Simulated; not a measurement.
# W2C2, PBE: a self-consistent calculation at fixed positions

Program: an electronic-structure code (development build), plane waves with its own PAW datasets. The cell matches entry 2100654 of the Crystallography Open Database, at 0.981 times its volume per atom.

## Input

Lengths are in Å, energies in eV and positions fractional. Keys for the starting density, mixing and convergence are left out.

```yaml
crystal:
  lattice:
    - [5.76619671, 0.0, 0.0]
    - [-1.44154918, 2.49684048, 0.0]
    - [0.0, 0.0, 2.81583235]
  atoms:
    - { symbol: W, position: [0.0, 0.0, 0.0], spin: 1, spin_axis: [-0.7751, -0.59262, 0.21915] }
    - { symbol: W, position: [0.5, 0.0, 0.0], spin: 1, spin_axis: [0.65867, 0.07552, -0.74863] }
    - { symbol: C, position: [0.33335, 0.3333, 0.5] }
    - { symbol: C, position: [0.83335, 0.3333, 0.5] }
kpoints:
  mp_grid: { grid: [4, 7, 6], shift: [0.0, 0.5, 0.5] }
magnetization:
  noncollinear: true
  spin_orbit: false
scf:
  occupations: { method: fermi_dirac }
hamiltonian:
  pseudopotentials: { kind: paw }
  xc: pbe
basis:
  ecutwfc: 420
```

## Result

- Free energy: -21272.0681 eV per cell, -5318.0170 eV per atom (its zero depends on the PAW datasets)
- Energy extrapolated to zero smearing: -21272.0609 eV per cell
- Valence electrons: 36
- k-points at the start of the run: 45
- Spin: spinor wavefunctions, with every site's spin moment under 0.01 μB

Electrons near each atom are the smooth valence density's integral over a sphere (radii in Å: W 1.40, C 1.06). The spheres may overlap, only waves up to 11 Å⁻¹ are summed, and the values aren't ionic charges.

| Atom | Electrons |
|---|---|
| W 1 | 13.09 |
| W 2 | 13.09 |
| C 3 | 4.15 |
| C 4 | 4.15 |

Long-wave Fourier components of the smooth valence density, as its integral over the cell times exp(-iG·r), in electrons:

| h k l | d, Å | Re | Im |
|---|---|---|---|
| 0 0 1 | 2.816 | 9.13 | 0.00 |
| 0 1 0 | 2.497 | 9.60 | -3.22 |
| 2 -1 0 | 2.497 | 9.60 | -3.22 |
| 2 0 0 | 2.497 | 9.60 | 3.22 |
| 0 1 1 | 1.868 | 7.70 | 1.81 |
| 0 1 -1 | 1.868 | 7.70 | 1.81 |
| 2 -1 1 | 1.868 | 7.70 | 1.81 |
| 2 -1 -1 | 1.868 | 7.70 | 1.81 |
| 2 0 1 | 1.868 | 7.70 | -1.82 |
| 2 0 -1 | 1.868 | 7.70 | -1.82 |
| 2 -2 0 | 1.442 | 3.98 | 0.00 |
| 2 1 0 | 1.442 | 3.98 | 0.00 |
| 4 -1 0 | 1.442 | 3.99 | 0.00 |
| 0 0 2 | 1.408 | 3.60 | 0.00 |

This state isn't known to be the ground state.
